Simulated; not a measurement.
# HgSbF6, a composed functional: a self-consistent calculation at fixed positions

Program: an electronic-structure code (development build), plane waves with its own PAW datasets. The cell is a known structure type with other elements put in, at an estimated volume, with no exact symmetry. It was generated, and needn't be a real material.

## Input

Lengths are in Å, energies in eV and positions fractional. Keys for the starting density, mixing and convergence are left out.

```yaml
crystal:
  lattice:
    - [0.03355635, 5.92138607, 0.08476604]
    - [6.01368428, 0.03355635, -0.01423456]
    - [3.0344795, 2.91280444, -4.60035524]
  atoms:
    - { symbol: Hg, position: [0.99631, 0.000824, 0.002351] }
    - { symbol: Sb, position: [0.497772, 0.492546, 0.00633] }
    - { symbol: F, position: [0.238251, 0.249737, 0.000435] }
    - { symbol: F, position: [0.247685, 0.751537, 0.999726] }
    - { symbol: F, position: [0.765209, 0.766286, 0.998604] }
    - { symbol: F, position: [0.759865, 0.249019, 0.993265] }
    - { symbol: F, position: [0.217566, 0.217783, 0.566618] }
    - { symbol: F, position: [0.794396, 0.78453, 0.431615] }
kpoints:
  mp_grid: { grid: [4, 4, 4], shift: [0.5, 0.5, 0.5] }
magnetization:
  spin_polarized: false
scf:
  occupations: { method: methfessel_paxton, width: 0.0106 }
  lower_state_search: "off"
hamiltonian:
  pseudopotentials: { kind: paw }
  xc: { exchange: { b88: 0.5, rpw86: 0.5 }, correlation: lyp }
basis:
  ecutwfc: 420
```

## Result

- Free energy: -25253.2487 eV per cell, -3156.6561 eV per atom (its zero depends on the PAW datasets)
- Energy extrapolated to zero smearing: -25253.2487 eV per cell
- Valence electrons: 77
- k-points at the start of the run: 32
- Spin: not polarised

Electrons near each atom are the smooth valence density's integral over a sphere (radii in Å: Hg 1.40, Sb 1.40, F 0.96). The spheres may overlap, only waves up to 11 Å⁻¹ are summed, and the values aren't ionic charges.

| Atom | Electrons |
|---|---|
| Hg 1 | 18.98 |
| Sb 2 | 12.66 |
| F 3 | 6.69 |
| F 4 | 6.69 |
| F 5 | 6.70 |
| F 6 | 6.72 |
| F 7 | 6.65 |
| F 8 | 6.67 |

Long-wave Fourier components of the smooth valence density, as its integral over the cell times exp(-iG·r), in electrons:

| h k l | d, Å | Re | Im |
|---|---|---|---|
| 0 1 1 | 5.056 | 8.48 | -0.41 |
| 1 0 0 | 5.054 | 9.46 | 0.08 |
| 0 1 0 | 5.033 | 8.24 | -0.65 |
| 1 0 1 | 4.926 | 8.32 | 0.34 |
| 0 0 1 | 4.634 | 40.7 | -0.42 |
| 1 1 1 | 4.243 | 38.6 | 0.44 |
| 1 -1 0 | 4.195 | 38.2 | 0.46 |
| 1 1 0 | 3.156 | 11.8 | 1.63 |
| 1 -1 -1 | 3.147 | 11.7 | 1.88 |
| 1 1 2 | 3.103 | 11.4 | 0.84 |
| 1 -1 1 | 3.074 | 11.1 | 0.24 |
| 0 2 1 | 3.007 | 10.2 | 0.92 |
| 2 0 1 | 2.960 | 10.0 | -0.01 |
| 1 0 -1 | 2.771 | -1.57 | 0.24 |

This state isn't known to be the ground state.
